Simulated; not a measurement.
# GaO2Cu, r2SCAN: a self-consistent calculation at fixed positions

Program: an electronic-structure code (development build), plane waves with its own PAW datasets. The cell is a slab in vacuum. It was generated, and needn't be a real material.

## Input

Lengths are in Å, energies in eV and positions fractional. Keys for the starting density, mixing and convergence are left out.

```yaml
crystal:
  lattice:
    - [3.068857, 0.0, 0.0]
    - [1.534606, 2.653554, 0.0]
    - [0.0, 0.0, 20.63493044]
  atoms:
    - { symbol: Ga, position: [0.428214, 0.367131, 0.45546569] }
    - { symbol: O, position: [0.044659, 0.0428, 0.41192288] }
    - { symbol: O, position: [0.816166, 0.708135, 0.49934904] }
    - { symbol: Cu, position: [0.860966, 0.60916, 0.58807712] }
kpoints:
  mp_grid: { grid: [7, 7, 1], shift: [0.0, 0.5, 0.0] }
magnetization:
  spin_polarized: false
scf:
  occupations: { method: fermi_dirac }
  lower_state_search: "off"
hamiltonian:
  pseudopotentials: { kind: paw }
  xc: r2scan
efield:
  axis: 3
  dipole_correction: true
  amplitude: 0.117
basis:
  ecutwfc: 500
```

## Result

- Free energy: -11556.3998 eV per cell, -2889.1000 eV per atom (its zero depends on the PAW datasets)
- Energy extrapolated to zero smearing: -11556.3586 eV per cell
- Valence electrons: 44
- k-points at the start of the run: 25
- Spin: not polarised

Electrons near each atom are the smooth valence density's integral over a sphere (radii in Å: Ga 1.40, O 0.95, Cu 1.40). The spheres may overlap, only waves up to 11 Å⁻¹ are summed, and the values aren't ionic charges.

| Atom | Electrons |
|---|---|
| Ga 1 | 13.04 |
| O 2 | 5.68 |
| O 3 | 5.79 |
| Cu 4 | 18.44 |

Long-wave Fourier components of the smooth valence density, as its integral over the cell times exp(-iG·r), in electrons:

| h k l | d, Å | Re | Im |
|---|---|---|---|
| 0 0 1 | 20.635 | -39.4 | 3.14 |
| 0 0 2 | 10.318 | 27.3 | -4.56 |
| 0 0 3 | 6.878 | -11.4 | 3.25 |
| 0 0 4 | 5.159 | -3.26 | 0.68 |
| 0 0 5 | 4.127 | 13.0 | -6.14 |
| 0 0 6 | 3.439 | -16.1 | 11.5 |
| 0 0 7 | 2.948 | 13.0 | -15.2 |
| 1 1 0 | 2.657 | -11.6 | 4.00 |
| 1 0 0 | 2.657 | 6.85 | 9.45 |
| 0 1 0 | 2.654 | -13.3 | 5.31 |
| 1 1 1 | 2.635 | 12.6 | -13.9 |
| 1 1 -1 | 2.635 | 7.75 | 5.12 |
| 1 0 1 | 2.635 | -12.3 | -3.59 |
| 1 0 -1 | 2.635 | 1.85 | -12.7 |

This state isn't known to be the ground state.
